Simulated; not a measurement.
# LiRh, PBE: a self-consistent calculation at fixed positions

Program: an electronic-structure code (development build), plane waves with its own PAW datasets. The cell is a known structure type with other elements put in, at an estimated volume. It was generated, and needn't be a real material.

## Input

Lengths are in Å, energies in eV and positions fractional. Keys for the starting density, mixing and convergence are left out.

```yaml
crystal:
  lattice:
    - [2.9023, 0.0, 0.0]
    - [0.0, 2.9023, 0.0]
    - [0.0, 0.0, 2.9023]
  atoms:
    - { symbol: Li, position: [0.5, 0.5, 0.5] }
    - { symbol: Rh, position: [0.0, 0.0, 0.0] }
kpoints:
  mp_grid: { grid: [6, 6, 6], shift: [0.0, 0.0, 0.0] }
magnetization:
  spin_polarized: false
scf:
  occupations: { method: tetrahedron }
  lower_state_search: "off"
hamiltonian:
  pseudopotentials: { kind: paw }
  xc: pbe
basis:
  ecutwfc: 420
```

## Result

- Free energy: -6607.4733 eV per cell, -3303.7367 eV per atom (its zero depends on the PAW datasets)
- Valence electrons: 20
- k-points at the start of the run: 20
- Spin: not polarised

Electrons near each atom are the smooth valence density's integral over a sphere (radii in Å: Li 1.40, Rh 1.40). The spheres may overlap, only waves up to 11 Å⁻¹ are summed, and the values aren't ionic charges.

| Atom | Electrons |
|---|---|
| Li 1 | 3.56 |
| Rh 2 | 16.17 |

Long-wave Fourier components of the smooth valence density, as the integral over the cell of the density times exp(-iG·r), in electrons:

| h k l | d, Å | Re | Im |
|---|---|---|---|
| 0 0 1 | 2.902 | 8.53 | 0.00 |
| 0 1 0 | 2.902 | 8.53 | 0.00 |
| 1 0 0 | 2.902 | 8.53 | 0.00 |
| 0 1 1 | 2.052 | 8.46 | 0.00 |
| 0 1 -1 | 2.052 | 8.46 | 0.00 |
| 1 0 1 | 2.052 | 8.46 | 0.00 |
| 1 0 -1 | 2.052 | 8.46 | 0.00 |
| 1 1 0 | 2.052 | 8.46 | 0.00 |
| 1 -1 0 | 2.052 | 8.46 | 0.00 |
| 1 1 1 | 1.676 | 3.56 | 0.00 |
| 1 1 -1 | 1.676 | 3.56 | 0.00 |
| 1 -1 1 | 1.676 | 3.56 | 0.00 |
| 1 -1 -1 | 1.676 | 3.56 | 0.00 |
| 0 0 2 | 1.451 | 4.66 | 0.00 |

This state isn't known to be the ground state.
